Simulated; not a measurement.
# Ir6Mo2, RPBE: a self-consistent calculation at fixed positions

Program: an electronic-structure code (development build), plane waves with its own PAW datasets. The cell is a slab in vacuum. It was generated, and needn't be a real material.

## Input

Lengths are in Å, energies in eV and positions fractional. Keys for the starting density, mixing and convergence are left out.

```yaml
crystal:
  lattice:
    - [5.621863, 0.0, 0.0]
    - [-2.863796, 4.772261, 0.0]
    - [0.0, 0.0, 17.290166]
  atoms:
    - { symbol: Ir, position: [0.173966, 0.843009, 0.064456] }
    - { symbol: Ir, position: [0.361841, 0.180259, 0.193885] }
    - { symbol: Ir, position: [0.17992, 0.355354, 0.064066] }
    - { symbol: Ir, position: [0.836081, 0.173717, 0.197956] }
    - { symbol: Ir, position: [0.66859, 0.83311, 0.065776] }
    - { symbol: Ir, position: [0.843483, 0.67443, 0.195212] }
    - { symbol: Mo, position: [0.669298, 0.346889, 0.065172] }
    - { symbol: Mo, position: [0.349694, 0.671351, 0.193091] }
kpoints:
  mp_grid: { grid: [4, 4, 1], shift: [0.0, 0.5, 0.0] }
magnetization:
  spin_polarized: false
scf:
  occupations: { method: methfessel_paxton, width: 0.0258 }
  lower_state_search: "off"
hamiltonian:
  pseudopotentials: { kind: paw }
  xc: rpbe
basis:
  ecutwfc: 420
```

## Result

- Free energy: -81613.0436 eV per cell, -10201.6305 eV per atom (its zero depends on the PAW datasets)
- Energy extrapolated to zero smearing: -81613.0439 eV per cell
- Valence electrons: 130
- k-points at the start of the run: 8
- Spin: not polarised

Electrons near each atom are the smooth valence density's integral over a sphere (radii in Å: Ir 1.40, Mo 1.40). The spheres may overlap, only waves up to 11 Å⁻¹ are summed, and the values aren't ionic charges.

| Atom | Electrons |
|---|---|
| Ir 1 | 15.87 |
| Ir 2 | 15.89 |
| Ir 3 | 15.87 |
| Ir 4 | 15.84 |
| Ir 5 | 15.89 |
| Ir 6 | 15.87 |
| Mo 7 | 12.51 |
| Mo 8 | 12.53 |

Long-wave Fourier components of the smooth valence density, as its integral over the cell times exp(-iG·r), in electrons:

| h k l | d, Å | Re | Im |
|---|---|---|---|
| 0 0 1 | 17.290 | 80.1 | -85.3 |
| 0 0 2 | 8.645 | -5.16 | -82.3 |
| 0 0 3 | 5.763 | -28.7 | -23.8 |
| 1 -1 0 | 4.867 | 2.24 | -0.68 |
| 1 0 0 | 4.821 | -0.43 | 0.77 |
| 0 1 0 | 4.772 | 0.48 | 0.76 |
| 1 -1 1 | 4.685 | -0.01 | -0.13 |
| 1 -1 -1 | 4.685 | 3.69 | 2.09 |
| 1 0 1 | 4.643 | 2.47 | -1.57 |
| 1 0 -1 | 4.643 | -3.04 | -2.51 |
| 0 1 1 | 4.600 | -1.40 | 1.90 |
| 0 1 -1 | 4.600 | 1.17 | 3.20 |
| 0 0 4 | 4.322 | 6.07 | -0.82 |
| 1 -1 2 | 4.241 | 0.44 | 1.91 |

This state isn't known to be the ground state.
